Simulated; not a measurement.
# EuReO6Ba2, r2SCAN: a self-consistent calculation at fixed positions

Program: an electronic-structure code (development build), plane waves with its own PAW datasets. The cell is strained, with displaced atoms. It was generated, and needn't be a real material.

## Input

Lengths are in Å, energies in eV and positions fractional. Keys for the starting density, mixing and convergence are left out.

```yaml
crystal:
  lattice:
    - [0.001077, 4.042868, 4.233341]
    - [4.239867, -0.044, 4.278418]
    - [4.196925, 4.045003, -0.001058]
  atoms:
    - { symbol: Eu, position: [0.509517, 0.509312, 0.475518] }
    - { symbol: Re, position: [0.018355, 0.019731, 0.963896] }
    - { symbol: O, position: [0.739685, 0.274287, 0.225391] }
    - { symbol: O, position: [0.253356, 0.774048, 0.21844] }
    - { symbol: O, position: [0.263635, 0.736134, 0.735075] }
    - { symbol: O, position: [0.725614, 0.257123, 0.765788] }
    - { symbol: O, position: [0.23161, 0.280603, 0.73921] }
    - { symbol: O, position: [0.769203, 0.747809, 0.238409] }
    - { symbol: Ba, position: [0.268067, 0.268745, 0.222412] }
    - { symbol: Ba, position: [0.751778, 0.746332, 0.777213] }
kpoints:
  mp_grid: { grid: [4, 4, 4], shift: [0.0, 0.5, 0.0] }
magnetization:
  spin_polarized: false
scf:
  occupations: { method: fermi_dirac }
  lower_state_search: standard
hamiltonian:
  pseudopotentials: { kind: paw }
  xc: r2scan
basis:
  ecutwfc: 500
```

## Result

- Free energy: -35004.2031 eV per cell, -3500.4203 eV per atom (its zero depends on the PAW datasets)
- Energy extrapolated to zero smearing: -35004.0998 eV per cell
- Valence electrons: 88
- k-points at the start of the run: 32
- Spin: not polarised

Electrons near each atom are the smooth valence density's integral over a sphere (radii in Å: Eu 1.40, Re 1.40, O 0.95, Ba 1.40). The spheres may overlap, only waves up to 11 Å⁻¹ are summed, and the values aren't ionic charges.

| Atom | Electrons |
|---|---|
| Eu 1 | 15.56 |
| Re 2 | 13.66 |
| O 3 | 5.73 |
| O 4 | 5.76 |
| O 5 | 5.71 |
| O 6 | 5.76 |
| O 7 | 5.72 |
| O 8 | 5.69 |
| Ba 9 | 7.38 |
| Ba 10 | 7.39 |

Long-wave Fourier components of the smooth valence density, as the integral over the cell of the density times exp(-iG·r), in electrons:

| h k l | d, Å | Re | Im |
|---|---|---|---|
| 0 1 0 | 4.875 | -4.56 | -0.47 |
| 0 0 1 | 4.809 | 2.25 | 0.63 |
| 1 0 0 | 4.806 | -2.91 | -0.49 |
| 1 1 1 | 4.805 | -2.28 | -0.51 |
| 1 1 0 | 4.256 | 22.1 | -2.58 |
| 0 1 1 | 4.218 | 22.3 | 1.10 |
| 1 0 1 | 4.066 | 22.1 | 3.62 |
| 1 2 1 | 3.011 | 15.5 | -2.55 |
| 1 0 -1 | 2.980 | 14.2 | -3.12 |
| 0 1 -1 | 2.956 | 14.4 | -3.74 |
| 1 -1 0 | 2.942 | 15.0 | -0.96 |
| 2 1 1 | 2.924 | 14.8 | -2.24 |
| 1 1 2 | 2.913 | 14.4 | 0.78 |
| 1 2 0 | 2.571 | 0.08 | -1.38 |

This state isn't known to be the ground state. Spin polarisation was switched off, and a magnetic state may lie much lower.
